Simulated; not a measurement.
# Mo, a composed functional: a self-consistent calculation at fixed positions

Program: an electronic-structure code (development build), plane waves with its own PAW datasets. The cell is a known structure type with other elements put in, then strained and with its atoms displaced. It was generated, and needn't be a real material.

## Input

Lengths are in Å, energies in eV and positions fractional. Keys for the starting density, mixing and convergence are left out.

```yaml
crystal:
  lattice:
    - [0.000789, 2.044842, 2.048863]
    - [2.046917, 0.000628, 2.049024]
    - [2.047255, 2.045341, 0.00029]
  atoms:
    - { symbol: Mo, position: [0.982839, 0.054228, 0.041221] }
kpoints:
  mp_grid: { grid: [7, 7, 7], shift: [0.5, 0.0, 0.5] }
magnetization:
  spin_polarized: false
scf:
  occupations: { method: fermi_dirac }
  lower_state_search: "off"
hamiltonian:
  pseudopotentials: { kind: paw }
  xc: { exchange: { slater: 0.18, rpbe: 0.82 }, correlation: pbe }
basis:
  ecutwfc: 420
```

## Result

- Free energy: -4932.5638 eV per cell, -4932.5638 eV per atom (its zero depends on the PAW datasets)
- Energy extrapolated to zero smearing: -4932.5400 eV per cell
- Valence electrons: 14
- k-points at the start of the run: 172
- Spin: not polarised

Electrons near each atom are the smooth valence density's integral over a sphere (radii in Å: Mo 1.40). The spheres may overlap, only waves up to 11 Å⁻¹ are summed, and the values aren't ionic charges.

| Atom | Electrons |
|---|---|
| Mo 1 | 12.63 |

Long-wave Fourier components of the smooth valence density, as its integral over the cell times exp(-iG·r), in electrons:

| h k l | d, Å | Re | Im |
|---|---|---|---|
| 1 1 1 | 2.364 | 5.00 | -2.68 |
| 0 0 1 | 2.364 | 5.48 | -1.45 |
| 0 1 0 | 2.363 | 5.34 | -1.89 |
| 1 0 0 | 2.363 | 5.64 | 0.61 |
| 1 1 0 | 2.049 | 4.36 | -1.03 |
| 0 1 1 | 2.047 | 3.69 | -2.53 |
| 1 0 1 | 2.045 | 4.42 | -0.67 |
| 1 2 1 | 1.448 | 1.37 | -1.51 |
| 1 0 -1 | 1.448 | 1.90 | 0.73 |
| 2 1 1 | 1.447 | 1.88 | -0.76 |
| 0 1 -1 | 1.447 | 2.02 | -0.17 |
| 1 1 2 | 1.447 | 1.48 | -1.38 |
| 1 -1 0 | 1.446 | 1.82 | 0.88 |
| 2 2 1 | 1.235 | 0.76 | -0.67 |

This state isn't known to be the ground state.
